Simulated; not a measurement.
# HgTlSe4Al2, PBE: a self-consistent calculation at fixed positions

Program: an electronic-structure code (development build), plane waves with its own PAW datasets. The cell is a crystal's, with a point defect. It was generated, and needn't be a real material.

## Input

Lengths are in Å, energies in eV and positions fractional. Keys for the starting density, mixing and convergence are left out.

```yaml
crystal:
  lattice:
    - [0.28113, -0.117203, 6.423701]
    - [4.161614, -4.05473, 3.467886]
    - [3.955757, 4.130004, -3.106483]
  atoms:
    - { symbol: Hg, position: [0.249117, 0.015687, 0.995417] }
    - { symbol: Tl, position: [0.74255, 0.996549, 0.99988] }
    - { symbol: Se, position: [0.660968, 0.49075, 0.805981] }
    - { symbol: Se, position: [0.130241, 0.187938, 0.504376] }
    - { symbol: Se, position: [0.326515, 0.49777, 0.145574] }
    - { symbol: Se, position: [0.879849, 0.82348, 0.52042] }
    - { symbol: Al, position: [0.73624, 0.479579, 0.484202] }
    - { symbol: Al, position: [0.265142, 0.516173, 0.511753] }
kpoints:
  mp_grid: { grid: [4, 3, 3], shift: [0.0, 0.5, 0.5] }
magnetization:
  spin_polarized: false
scf:
  occupations: { method: fermi_dirac }
  lower_state_search: "off"
hamiltonian:
  pseudopotentials: { kind: paw }
  xc: pbe
basis:
  ecutwfc: 420
```

## Result

- Free energy: -48212.3111 eV per cell, -6026.5389 eV per atom (its zero depends on the PAW datasets)
- Energy extrapolated to zero smearing: -48212.2620 eV per cell
- Valence electrons: 103
- k-points at the start of the run: 19
- Spin: not polarised

Electrons near each atom are the smooth valence density's integral over a sphere (radii in Å: Hg 1.40, Tl 1.40, Se 1.40, Al 1.40). The spheres may overlap, only waves up to 11 Å⁻¹ are summed, and the values aren't ionic charges.

| Atom | Electrons |
|---|---|
| Hg 1 | 18.42 |
| Tl 2 | 11.16 |
| Se 3 | 15.14 |
| Se 4 | 15.09 |
| Se 5 | 14.98 |
| Se 6 | 15.06 |
| Al 7 | 2.37 |
| Al 8 | 2.30 |

Long-wave Fourier components of the smooth valence density, as its integral over the cell times exp(-iG·r), in electrons:

| h k l | d, Å | Re | Im |
|---|---|---|---|
| 0 0 1 | 5.773 | 9.50 | 4.75 |
| 0 1 0 | 5.652 | 7.56 | -2.94 |
| 1 1 0 | 5.252 | 2.94 | -4.84 |
| 1 1 -1 | 5.109 | -5.88 | -5.36 |
| 1 0 0 | 4.923 | 5.15 | -7.76 |
| 1 0 -1 | 4.817 | -5.03 | -9.04 |
| 0 1 1 | 4.046 | 3.02 | -1.71 |
| 0 1 -1 | 4.031 | 4.15 | -0.61 |
| 1 2 0 | 3.264 | -38.8 | -4.61 |
| 1 1 1 | 3.258 | 27.6 | -1.65 |
| 1 2 -1 | 3.225 | 30.7 | -6.52 |
| 2 1 -1 | 3.201 | 22.5 | -0.60 |
| 1 0 1 | 3.171 | -38.6 | -8.24 |
| 1 1 -2 | 3.156 | -34.3 | -1.38 |

This state isn't known to be the ground state.
